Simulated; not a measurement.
# F12Pt2Co2, PBE +U: a self-consistent calculation at fixed positions

Program: an electronic-structure code (development build), plane waves with its own PAW datasets. The cell is a known structure type with other elements put in, at an estimated volume. It was generated, and needn't be a real material.

## Input

Lengths are in Å, energies in eV and positions fractional. Keys for the starting density, mixing and convergence are left out.

```yaml
crystal:
  lattice:
    - [2.50714083, 4.34249612, 0.0]
    - [7.52142249, -4.34249612, 0.0]
    - [0.0, -2.8949941, 4.67276888]
  atoms:
    - { symbol: F, position: [0.0635, 0.1755, 0.76], spin: 0.0 }
    - { symbol: F, position: [0.5635, 0.6755, 0.76], spin: 0.0 }
    - { symbol: F, position: [0.4915, 0.3805, 0.76], spin: 0.0 }
    - { symbol: F, position: [0.9915, 0.8805, 0.76], spin: 0.0 }
    - { symbol: F, position: [0.085, 0.564, 0.76], spin: 0.0 }
    - { symbol: F, position: [0.585, 0.064, 0.76], spin: 0.0 }
    - { symbol: F, position: [0.4365, 0.3245, 0.24], spin: 0.0 }
    - { symbol: F, position: [0.9365, 0.8245, 0.24], spin: 0.0 }
    - { symbol: F, position: [0.0085, 0.1195, 0.24], spin: 0.0 }
    - { symbol: F, position: [0.5085, 0.6195, 0.24], spin: 0.0 }
    - { symbol: F, position: [0.415, 0.936, 0.24], spin: 0.0 }
    - { symbol: F, position: [0.915, 0.436, 0.24], spin: 0.0 }
    - { symbol: Pt, position: [0.0, 0.0, 0.0], spin: 0.0 }
    - { symbol: Pt, position: [0.5, 0.5, 0.0], spin: 0.0 }
    - { symbol: Co, position: [0.25, 0.25, 0.5], spin: 3.0 }
    - { symbol: Co, position: [0.75, 0.75, 0.5], spin: 3.0 }
kpoints:
  mp_grid: { grid: [4, 2, 4], shift: [0.0, 0.5, 0.0] }
magnetization:
  spin_polarized: true
scf:
  occupations: { method: fermi_dirac }
  lower_state_search: "off"
hamiltonian:
  pseudopotentials: { kind: paw }
  xc: pbe
  hubbard:
    projectors: all-electron-ortho-atomic
    sites: [{ species: Co, l: d, u_eff: 1.72 }]
basis:
  ecutwfc: 420
```

## Result

- Free energy: -44987.4305 eV per cell, -2811.7144 eV per atom (its zero depends on the PAW datasets)
- Energy extrapolated to zero smearing: -44987.4304 eV per cell
- Valence electrons: 154
- k-points at the start of the run: 16
- Spin: collinear
- Total spin moment of the cell: about 6.0 μB

Electrons near each atom are the smooth valence density's integral over a sphere (radii in Å: F 0.96, Pt 1.40, Co 1.39). The spheres may overlap, only waves up to 11 Å⁻¹ are summed, and the values aren't ionic charges. The spin moments are the program's own, from other spheres that don't overlap.

| Atom | Electrons | Spin moment, μB |
|---|---|---|
| F 1 | 6.79 | 0.03 |
| F 2 | 6.79 | 0.03 |
| F 3 | 6.79 | 0.03 |
| F 4 | 6.79 | 0.03 |
| F 5 | 6.79 | 0.03 |
| F 6 | 6.79 | 0.03 |
| F 7 | 6.79 | 0.03 |
| F 8 | 6.79 | 0.03 |
| F 9 | 6.79 | 0.03 |
| F 10 | 6.79 | 0.03 |
| F 11 | 6.79 | 0.03 |
| F 12 | 6.79 | 0.03 |
| Pt 13 | 18.30 | 0.04 |
| Pt 14 | 18.30 | 0.04 |
| Co 15 | 16.44 | 2.56 |
| Co 16 | 16.44 | 2.56 |

Long-wave Fourier components of the smooth valence density, as its integral over the cell times exp(-iG·r), in electrons:

| h k l | d, Å | Re | Im |
|---|---|---|---|
| 0 0 1 | 4.673 | 3.81 | 0.00 |
| 0 2 0 | 4.148 | 2.61 | 0.00 |
| 1 1 0 | 4.148 | 2.61 | 0.00 |
| 1 -1 -1 | 4.148 | 2.61 | 0.00 |
| 1 -1 0 | 3.691 | 64.2 | 0.00 |
| 0 2 1 | 3.691 | 64.2 | 0.00 |
| 1 1 -1 | 3.691 | 64.2 | 0.00 |
| 0 2 -1 | 2.727 | 32.3 | 0.00 |
| 1 1 1 | 2.727 | 32.3 | 0.00 |
| 1 -1 -2 | 2.727 | 32.3 | 0.00 |
| 1 -3 -1 | 2.507 | 13.9 | 0.00 |
| 2 0 -1 | 2.507 | 13.9 | 0.00 |
| 1 3 0 | 2.507 | 13.9 | 0.00 |
| 1 -1 1 | 2.355 | -7.21 | 0.00 |

This state isn't known to be the ground state.
